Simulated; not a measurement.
# Ba4As4Zn2, PBE: a self-consistent calculation at fixed positions

Program: an electronic-structure code (development build), plane waves with its own PAW datasets. The cell is strained, with displaced atoms. It was generated, and needn't be a real material.

## Input

Lengths are in Å, energies in eV and positions fractional. Keys for the starting density, mixing and convergence are left out.

```yaml
crystal:
  lattice:
    - [-0.055652, -0.01566, 6.541008]
    - [6.603802, -3.406769, 3.221736]
    - [6.621508, 3.332846, -3.335738]
  atoms:
    - { symbol: Ba, position: [0.355028, 0.030516, 0.684943] }
    - { symbol: Ba, position: [0.685417, 0.895995, 0.360554] }
    - { symbol: Ba, position: [0.280322, 0.576261, 0.106842] }
    - { symbol: Ba, position: [0.799422, 0.338329, 0.944099] }
    - { symbol: As, position: [0.235521, 0.841535, 0.376268] }
    - { symbol: As, position: [0.734294, 0.174409, 0.581036] }
    - { symbol: As, position: [0.18067, 0.414385, 0.784486] }
    - { symbol: As, position: [0.776165, 0.565397, 0.184774] }
    - { symbol: Zn, position: [0.274771, 0.457058, 0.525004] }
    - { symbol: Zn, position: [0.754087, 0.480414, 0.52137] }
kpoints:
  mp_grid: { grid: [4, 3, 3], shift: [0.5, 0.5, 0.0] }
magnetization:
  spin_polarized: false
scf:
  occupations: { method: fermi_dirac }
  lower_state_search: "off"
hamiltonian:
  pseudopotentials: { kind: paw }
  xc: pbe
basis:
  ecutwfc: 420
```

## Result

- Free energy: -49868.8208 eV per cell, -4986.8821 eV per atom (its zero depends on the PAW datasets)
- Energy extrapolated to zero smearing: -49868.8159 eV per cell
- Valence electrons: 124
- k-points at the start of the run: 18
- Spin: not polarised

Electrons near each atom are the smooth valence density's integral over a sphere (radii in Å: Ba 1.40, As 1.40, Zn 1.40). The spheres may overlap, only waves up to 11 Å⁻¹ are summed, and the values aren't ionic charges.

| Atom | Electrons |
|---|---|
| Ba 1 | 7.39 |
| Ba 2 | 7.43 |
| Ba 3 | 7.47 |
| Ba 4 | 7.43 |
| As 5 | 14.02 |
| As 6 | 14.14 |
| As 7 | 14.25 |
| As 8 | 14.13 |
| Zn 9 | 11.31 |
| Zn 10 | 11.47 |

Long-wave Fourier components of the smooth valence density, as the integral over the cell of the density times exp(-iG·r), in electrons:

| h k l | d, Å | Re | Im |
|---|---|---|---|
| 0 1 1 | 6.612 | 22.9 | 1.44 |
| 0 1 0 | 6.021 | -29.0 | -6.12 |
| 0 0 1 | 5.966 | -29.5 | 0.00 |
| 1 0 -1 | 5.903 | -3.62 | -2.25 |
| 1 1 0 | 5.823 | 2.13 | -3.79 |
| 1 1 -1 | 4.700 | 3.72 | 2.36 |
| 1 0 0 | 4.676 | 0.55 | 1.71 |
| 1 -1 -1 | 3.855 | 27.3 | 5.14 |
| 1 0 -2 | 3.839 | -23.0 | 6.95 |
| 1 2 0 | 3.823 | 24.6 | 0.15 |
| 1 1 1 | 3.782 | -24.6 | -11.8 |
| 0 2 1 | 3.705 | -11.0 | -7.47 |
| 1 -1 -2 | 3.685 | -4.29 | 1.94 |
| 0 1 2 | 3.667 | -17.2 | 4.51 |

This state isn't known to be the ground state.
